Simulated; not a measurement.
# Mo2Cl2O4H4, PBE: a self-consistent calculation at fixed positions

Program: an electronic-structure code (development build), plane waves with its own PAW datasets. The cell is a known structure type with other elements put in, then strained and with its atoms displaced. It was generated, and needn't be a real material.

## Input

Lengths are in Å, energies in eV and positions fractional. Keys for the starting density, mixing and convergence are left out.

```yaml
crystal:
  lattice:
    - [5.986684, 0.007177, -0.006107]
    - [0.004151, 3.454161, -0.003039]
    - [-1.786642, -0.007486, 6.080557]
  atoms:
    - { symbol: Mo, position: [0.298977, 0.248716, 0.110047] }
    - { symbol: Mo, position: [0.712839, 0.751088, 0.884306] }
    - { symbol: Cl, position: [0.230991, 0.737981, 0.426653] }
    - { symbol: Cl, position: [0.775138, 0.250698, 0.57795] }
    - { symbol: O, position: [0.103401, 0.742612, 0.908692] }
    - { symbol: O, position: [0.875544, 0.255474, 0.095445] }
    - { symbol: H, position: [0.148113, 0.754777, 0.773325] }
    - { symbol: H, position: [0.869018, 0.244093, 0.237011] }
    - { symbol: O, position: [0.548282, 0.727162, 0.170946] }
    - { symbol: O, position: [0.454259, 0.254753, 0.828287] }
    - { symbol: H, position: [0.65428, 0.740988, 0.293353] }
    - { symbol: H, position: [0.337822, 0.241539, 0.701622] }
kpoints:
  mp_grid: { grid: [3, 5, 3], shift: [0.0, 0.5, 0.0] }
magnetization:
  spin_polarized: false
scf:
  occupations: { method: fermi_dirac }
  lower_state_search: "off"
hamiltonian:
  pseudopotentials: { kind: paw }
  xc: pbe
basis:
  ecutwfc: 420
```

## Result

- Free energy: -14401.7949 eV per cell, -1200.1496 eV per atom (its zero depends on the PAW datasets)
- Energy extrapolated to zero smearing: -14401.6192 eV per cell
- Valence electrons: 70
- k-points at the start of the run: 23
- Spin: not polarised

Electrons near each atom are the smooth valence density's integral over a sphere (radii in Å: Mo 1.40, Cl 1.28, O 0.95, H 0.66). The spheres may overlap, only waves up to 11 Å⁻¹ are summed, and the values aren't ionic charges.

| Atom | Electrons |
|---|---|
| Mo 1 | 12.32 |
| Mo 2 | 12.31 |
| Cl 3 | 6.22 |
| Cl 4 | 6.23 |
| O 5 | 5.82 |
| O 6 | 5.87 |
| H 7 | 1.05 |
| H 8 | 1.21 |
| O 9 | 5.96 |
| O 10 | 5.90 |
| H 11 | 1.41 |
| H 12 | 1.24 |

Long-wave Fourier components of the smooth valence density, as its integral over the cell times exp(-iG·r), in electrons:

| h k l | d, Å | Re | Im |
|---|---|---|---|
| 0 0 1 | 6.079 | 21.6 | 0.32 |
| 1 0 0 | 5.742 | -6.66 | 0.76 |
| 1 0 -1 | 4.928 | 6.05 | -0.19 |
| 1 0 1 | 3.686 | -10.1 | 0.98 |
| 0 1 0 | 3.454 | -1.40 | -0.10 |
| 1 0 -2 | 3.069 | 8.70 | -1.43 |
| 0 0 2 | 3.039 | 3.19 | -0.20 |
| 0 1 -1 | 3.005 | 3.54 | -0.74 |
| 0 1 1 | 3.001 | -4.17 | 0.42 |
| 1 1 0 | 2.962 | -4.15 | 0.84 |
| 1 -1 0 | 2.958 | 4.98 | -0.71 |
| 2 0 -1 | 2.937 | -4.21 | 0.66 |
| 2 0 0 | 2.871 | -10.8 | 1.22 |
| 1 1 -1 | 2.832 | -3.18 | 1.56 |

This state isn't known to be the ground state.
